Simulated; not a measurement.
# BiRb2Sb2, r2SCAN: a self-consistent calculation at fixed positions

Program: an electronic-structure code (development build), plane waves with its own PAW datasets. The cell is a known structure type with other elements put in, at an estimated volume. It was generated, and needn't be a real material.

## Input

Lengths are in Å, energies in eV and positions fractional. Keys for the starting density, mixing and convergence are left out.

```yaml
crystal:
  lattice:
    - [-2.440627, 3.906854, 5.031069]
    - [4.881255, 0.0, 0.0]
    - [2.440627, 3.906854, -5.031069]
  atoms:
    - { symbol: Bi, position: [0.0, 0.0, 0.0] }
    - { symbol: Rb, position: [0.72021, 0.22021, 0.27979] }
    - { symbol: Rb, position: [0.27979, 0.77979, 0.72021] }
    - { symbol: Sb, position: [0.7016, 0.5, 0.7016] }
    - { symbol: Sb, position: [0.2984, 0.5, 0.2984] }
kpoints:
  mp_grid: { grid: [3, 4, 3], shift: [0.0, 0.5, 0.0] }
magnetization:
  spin_polarized: false
scf:
  occupations: { method: fermi_dirac }
  lower_state_search: "off"
hamiltonian:
  pseudopotentials: { kind: paw }
  xc: r2scan
basis:
  ecutwfc: 500
```

## Result

- Free energy: -31966.5730 eV per cell, -6393.3146 eV per atom (its zero depends on the PAW datasets)
- Energy extrapolated to zero smearing: -31966.5102 eV per cell
- Valence electrons: 63
- k-points at the start of the run: 12
- Spin: not polarised

Electrons near each atom are the smooth valence density's integral over a sphere (radii in Å: Bi 1.40, Rb 1.40, Sb 1.40). The spheres may overlap, only waves up to 11 Å⁻¹ are summed, and the values aren't ionic charges.

| Atom | Electrons |
|---|---|
| Bi 1 | 12.72 |
| Rb 2 | 7.49 |
| Rb 3 | 7.49 |
| Sb 4 | 13.00 |
| Sb 5 | 13.00 |

Long-wave Fourier components of the smooth valence density, as its integral over the cell times exp(-iG·r), in electrons:

| h k l | d, Å | Re | Im |
|---|---|---|---|
| 0 0 1 | 6.171 | 2.15 | 0.00 |
| 1 0 0 | 6.171 | 2.15 | 0.00 |
| 1 0 -1 | 5.031 | 23.7 | 0.00 |
| 0 1 0 | 4.392 | -9.83 | 0.00 |
| 1 -1 -1 | 4.392 | -9.83 | 0.00 |
| 0 1 1 | 4.140 | 5.64 | 0.00 |
| 1 -1 0 | 4.140 | 5.64 | 0.00 |
| 1 0 1 | 3.907 | 3.25 | 0.00 |
| 0 1 -1 | 3.197 | 22.3 | 0.00 |
| 1 1 0 | 3.197 | 22.3 | 0.00 |
| 1 -1 -2 | 3.197 | 22.3 | 0.00 |
| 2 -1 -1 | 3.197 | 22.3 | 0.00 |
| 0 0 2 | 3.086 | -14.9 | 0.00 |
| 2 0 0 | 3.086 | -14.9 | 0.00 |

This state isn't known to be the ground state.
